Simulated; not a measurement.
# Sb2P2B10, PBEsol: a self-consistent calculation at fixed positions

Program: an electronic-structure code (development build), plane waves with its own PAW datasets. The cell is a known structure type with other elements put in, at an estimated volume. It was generated, and needn't be a real material.

## Input

Lengths are in Å, energies in eV and positions fractional. Keys for the starting density, mixing and convergence are left out.

```yaml
crystal:
  lattice:
    - [3.282758, 3.883139, 0.0]
    - [3.282758, -3.883139, 0.0]
    - [2.97552, 0.0, -6.127828]
  atoms:
    - { symbol: Sb, position: [0.0, 0.0, 0.0] }
    - { symbol: Sb, position: [0.0, 0.0, 0.5] }
    - { symbol: P, position: [0.3348, 0.6652, 0.75] }
    - { symbol: P, position: [0.6652, 0.3348, 0.25] }
    - { symbol: B, position: [0.8635, 0.3133, 0.3746] }
    - { symbol: B, position: [0.6867, 0.1365, 0.1254] }
    - { symbol: B, position: [0.1365, 0.6867, 0.6254] }
    - { symbol: B, position: [0.3133, 0.8635, 0.8746] }
    - { symbol: B, position: [0.6288, 0.7408, 0.5988] }
    - { symbol: B, position: [0.2592, 0.3712, 0.9012] }
    - { symbol: B, position: [0.3712, 0.2592, 0.4012] }
    - { symbol: B, position: [0.7408, 0.6288, 0.0988] }
    - { symbol: B, position: [0.9105, 0.0895, 0.75] }
    - { symbol: B, position: [0.0895, 0.9105, 0.25] }
kpoints:
  mp_grid: { grid: [4, 4, 3], shift: [0.0, 0.0, 0.0] }
magnetization:
  spin_polarized: false
scf:
  occupations: { method: fermi_dirac }
  lower_state_search: "off"
hamiltonian:
  pseudopotentials: { kind: paw }
  xc: pbesol
basis:
  ecutwfc: 420
```

## Result

- Free energy: -15756.8099 eV per cell, -1125.4864 eV per atom (its zero depends on the PAW datasets)
- Energy extrapolated to zero smearing: -15756.6869 eV per cell
- Valence electrons: 70
- k-points at the start of the run: 17
- Spin: not polarised

Electrons near each atom are the smooth valence density's integral over a sphere (radii in Å: Sb 1.40, P 1.39, B 1.15). The spheres may overlap, only waves up to 11 Å⁻¹ are summed, and the values aren't ionic charges.

| Atom | Electrons |
|---|---|
| Sb 1 | 15.10 |
| Sb 2 | 15.10 |
| P 3 | 7.82 |
| P 4 | 7.82 |
| B 5 | 3.51 |
| B 6 | 3.51 |
| B 7 | 3.51 |
| B 8 | 3.51 |
| B 9 | 3.54 |
| B 10 | 3.54 |
| B 11 | 3.54 |
| B 12 | 3.54 |
| B 13 | 3.27 |
| B 14 | 3.27 |

Long-wave Fourier components of the smooth valence density, as its integral over the cell times exp(-iG·r), in electrons:

| h k l | d, Å | Re | Im |
|---|---|---|---|
| 0 1 0 | 4.701 | 21.4 | 0.00 |
| 1 0 0 | 4.701 | 21.4 | 0.00 |
| 0 1 1 | 4.577 | -8.27 | 0.00 |
| 1 0 1 | 4.577 | 8.27 | 0.00 |
| 1 -1 0 | 3.883 | 18.6 | 0.00 |
| 1 -1 1 | 3.280 | -7.67 | 0.00 |
| 1 -1 -1 | 3.280 | 7.67 | 0.00 |
| 0 1 -1 | 3.227 | 6.98 | 0.00 |
| 1 0 -1 | 3.227 | -6.98 | 0.00 |
| 0 1 2 | 3.108 | 22.5 | 0.00 |
| 1 0 2 | 3.108 | 22.5 | 0.00 |
| 0 0 2 | 3.064 | 12.9 | 0.00 |
| 1 1 0 | 2.953 | 22.7 | 0.00 |
| 1 1 2 | 2.833 | 10.8 | 0.00 |

This state isn't known to be the ground state.
